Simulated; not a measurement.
# KSmS2, revPBE +U: a self-consistent calculation at fixed positions

Program: an electronic-structure code (development build), plane waves with its own PAW datasets. The cell matches entry 2020010 of the Crystallography Open Database, at 1.010 times its volume per atom.

## Input

Lengths are in Å, energies in eV and positions fractional. Keys for the starting density, mixing and convergence are left out.

```yaml
crystal:
  lattice:
    - [2.065868, 3.578185, 0.0]
    - [-2.065868, 3.578185, 0.0]
    - [0.0, -2.385457, 7.321403]
  atoms:
    - { symbol: K, position: [0.0, 0.0, 0.0] }
    - { symbol: Sm, position: [0.5, 0.5, 0.5] }
    - { symbol: S, position: [0.2352, 0.2352, 0.7056] }
    - { symbol: S, position: [0.7648, 0.7648, 0.2944] }
kpoints:
  mp_grid: { grid: [5, 5, 3], shift: [0.0, 0.0, 0.5] }
magnetization:
  spin_polarized: false
scf:
  occupations: { method: fermi_dirac }
hamiltonian:
  pseudopotentials: { kind: paw }
  xc: revpbe
  hubbard:
    projectors: all-electron-ortho-atomic
    sites: [{ species: Sm, l: f, u_eff: 4.95 }]
basis:
  ecutwfc: 420
```

## Result

- Free energy: -11602.5617 eV per cell, -2900.6404 eV per atom (its zero depends on the PAW datasets)
- Energy extrapolated to zero smearing: -11602.5118 eV per cell
- Valence electrons: 37
- k-points at the start of the run: 38 (the crystal's symmetry wasn't imposed)
- Spin: not polarised

Electrons near each atom are the smooth valence density's integral over a sphere (radii in Å: K 1.40, Sm 1.40, S 1.32). The spheres may overlap, only waves up to 11 Å⁻¹ are summed, and the values aren't ionic charges.

| Atom | Electrons |
|---|---|
| K 1 | 7.85 |
| Sm 2 | 13.65 |
| S 3 | 5.36 |
| S 4 | 5.36 |

Eigenvalues of the Hubbard occupation matrices (for one spin):

- Sm 2 4f: 0.00 0.01 0.01 0.01 0.70 0.99 1.00

Long-wave Fourier components of the smooth valence density, as its integral over the cell times exp(-iG·r), in electrons:

| h k l | d, Å | Re | Im |
|---|---|---|---|
| 0 0 1 | 7.321 | -9.09 | 0.00 |
| 0 0 2 | 3.661 | 9.99 | 0.00 |
| 0 1 0 | 3.532 | -3.51 | 0.00 |
| 1 0 0 | 3.532 | -3.49 | 0.00 |
| 1 1 -1 | 3.532 | -3.51 | 0.00 |
| 0 1 -1 | 3.402 | 8.85 | 0.00 |
| 1 0 -1 | 3.402 | 8.86 | 0.00 |
| 1 1 0 | 3.402 | 8.85 | 0.00 |
| 0 1 1 | 2.998 | 18.7 | 0.00 |
| 1 0 1 | 2.998 | 18.8 | 0.00 |
| 1 1 -2 | 2.998 | 18.7 | 0.00 |
| 0 1 -2 | 2.774 | -1.25 | 0.00 |
| 1 0 -2 | 2.774 | -1.25 | 0.00 |
| 1 1 1 | 2.774 | -1.25 | 0.00 |

This state isn't known to be the ground state.
